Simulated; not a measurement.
# CuNMn3, PBE: a self-consistent calculation at fixed positions

Program: an electronic-structure code (development build), plane waves with its own PAW datasets. The cell is a slab in vacuum. It was generated, and needn't be a real material.

## Input

Lengths are in Å, energies in eV and positions fractional. Keys for the starting density, mixing and convergence are left out.

```yaml
crystal:
  lattice:
    - [3.780464, 0.0, 0.0]
    - [0.002024, -3.779954, 0.0]
    - [0.0, 0.0, 18.80390898]
  atoms:
    - { symbol: Cu, position: [0.009635, 0.014657, 0.54796633] }
    - { symbol: "N", position: [0.506649, 0.504294, 0.45203367] }
    - { symbol: Mn, position: [0.995337, 0.489859, 0.45250389] }
    - { symbol: Mn, position: [0.505381, 0.493333, 0.5470831] }
    - { symbol: Mn, position: [0.498913, 0.015364, 0.4545016] }
kpoints:
  mp_grid: { grid: [5, 5, 1], shift: [0.5, 0.5, 0.0] }
magnetization:
  spin_polarized: false
scf:
  occupations: { method: fermi_dirac }
  lower_state_search: "off"
hamiltonian:
  pseudopotentials: { kind: paw }
  xc: pbe
efield:
  axis: 3
  dipole_correction: true
basis:
  ecutwfc: 420
```

## Result

- Free energy: -18701.9646 eV per cell, -3740.3929 eV per atom (its zero depends on the PAW datasets)
- Energy extrapolated to zero smearing: -18701.8166 eV per cell
- Valence electrons: 69
- k-points at the start of the run: 13
- Spin: not polarised

Electrons near each atom are the smooth valence density's integral over a sphere (radii in Å: Cu 1.40, N 1.02, Mn 1.40). The spheres may overlap, only waves up to 11 Å⁻¹ are summed, and the values aren't ionic charges.

| Atom | Electrons |
|---|---|
| Cu 1 | 18.53 |
| N 2 | 5.26 |
| Mn 3 | 15.09 |
| Mn 4 | 14.87 |
| Mn 5 | 15.12 |

Long-wave Fourier components of the smooth valence density, as its integral over the cell times exp(-iG·r), in electrons:

| h k l | d, Å | Re | Im |
|---|---|---|---|
| 0 0 1 | 18.804 | -65.3 | -0.09 |
| 0 0 2 | 9.402 | 55.0 | 0.11 |
| 0 0 3 | 6.268 | -39.9 | 0.00 |
| 0 0 4 | 4.701 | 22.5 | -0.20 |
| 1 0 0 | 3.780 | 0.43 | -0.14 |
| 0 1 0 | 3.780 | 0.38 | -3.76 |
| 0 0 5 | 3.761 | -5.20 | 0.45 |
| 1 0 1 | 3.706 | -0.06 | 2.47 |
| 1 0 -1 | 3.706 | -0.66 | -2.21 |
| 0 1 1 | 3.706 | -0.33 | 6.18 |
| 0 1 -1 | 3.706 | -0.46 | 0.97 |
| 1 0 2 | 3.507 | -0.39 | -4.51 |
| 1 0 -2 | 3.507 | 0.73 | 4.28 |
| 0 1 2 | 3.507 | 0.31 | -7.88 |

This state isn't known to be the ground state.
